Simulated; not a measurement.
# TiBr6, BLYP: a self-consistent calculation at fixed positions

Program: an electronic-structure code (development build), plane waves with its own PAW datasets. The system is an isolated atom, molecule or cluster in a periodic box.

## Input

Lengths are in Å, energies in eV and positions fractional. Keys for the starting density, mixing and convergence are left out.

```yaml
crystal:
  lattice:
    - [15.825741, 0.0, 0.0]
    - [0.0, 15.825741, 0.0]
    - [0.0, 0.0, 15.825741]
  atoms:
    - { symbol: Ti, position: [0.5, 0.5, 0.5] }
    - { symbol: Br, position: [0.680291845, 0.5, 0.5] }
    - { symbol: Br, position: [0.5, 0.680291845, 0.5] }
    - { symbol: Br, position: [0.319708155, 0.5, 0.5] }
    - { symbol: Br, position: [0.5, 0.319708155, 0.5] }
    - { symbol: Br, position: [0.5, 0.5, 0.680291845] }
    - { symbol: Br, position: [0.5, 0.5, 0.319708155] }
  symmetry: { detect: false, time_reversal: true }
kpoints:
  mp_grid: { grid: [1, 1, 1], shift: [0.0, 0.0, 0.0] }
magnetization:
  spin_polarized: false
scf:
  occupations: { method: fermi_dirac }
  lower_state_search: "off"
hamiltonian:
  pseudopotentials: { kind: paw }
  xc: blyp
basis:
  ecutwfc: 420
```

## Result

- Free energy: -19277.9256 eV per cell, -2753.9894 eV per atom (its zero depends on the PAW datasets)
- Energy extrapolated to zero smearing: -19277.6718 eV per cell
- Valence electrons: 54
- k-points at the start of the run: 1
- Spin: not polarised

Electrons near each atom are the smooth valence density's integral over a sphere (radii in Å: Ti 1.40, Br 1.40). The spheres may overlap, only waves up to 11 Å⁻¹ are summed, and the values aren't ionic charges.

| Atom | Electrons |
|---|---|
| Ti 1 | 10.20 |
| Br 2 | 5.83 |
| Br 3 | 5.83 |
| Br 4 | 5.83 |
| Br 5 | 5.83 |
| Br 6 | 5.83 |
| Br 7 | 5.83 |

Long-wave Fourier components of the smooth valence density, as its integral over the cell times exp(-iG·r), in electrons:

| h k l | d, Å | Re | Im |
|---|---|---|---|
| 0 0 1 | 15.826 | -44.5 | 0.00 |
| 0 1 0 | 15.826 | -44.5 | 0.00 |
| 1 0 0 | 15.826 | -44.5 | 0.00 |
| 0 1 1 | 11.191 | 35.5 | 0.00 |
| 0 1 -1 | 11.191 | 35.5 | 0.00 |
| 1 0 1 | 11.191 | 35.5 | 0.00 |
| 1 0 -1 | 11.191 | 35.5 | 0.00 |
| 1 1 0 | 11.191 | 35.5 | 0.00 |
| 1 -1 0 | 11.191 | 35.5 | 0.00 |
| 1 1 1 | 9.137 | -27.2 | 0.00 |
| 1 1 -1 | 9.137 | -27.2 | 0.00 |
| 1 -1 1 | 9.137 | -27.2 | 0.00 |
| 1 -1 -1 | 9.137 | -27.2 | 0.00 |
| 0 0 2 | 7.913 | 27.4 | 0.00 |

This state isn't known to be the ground state.
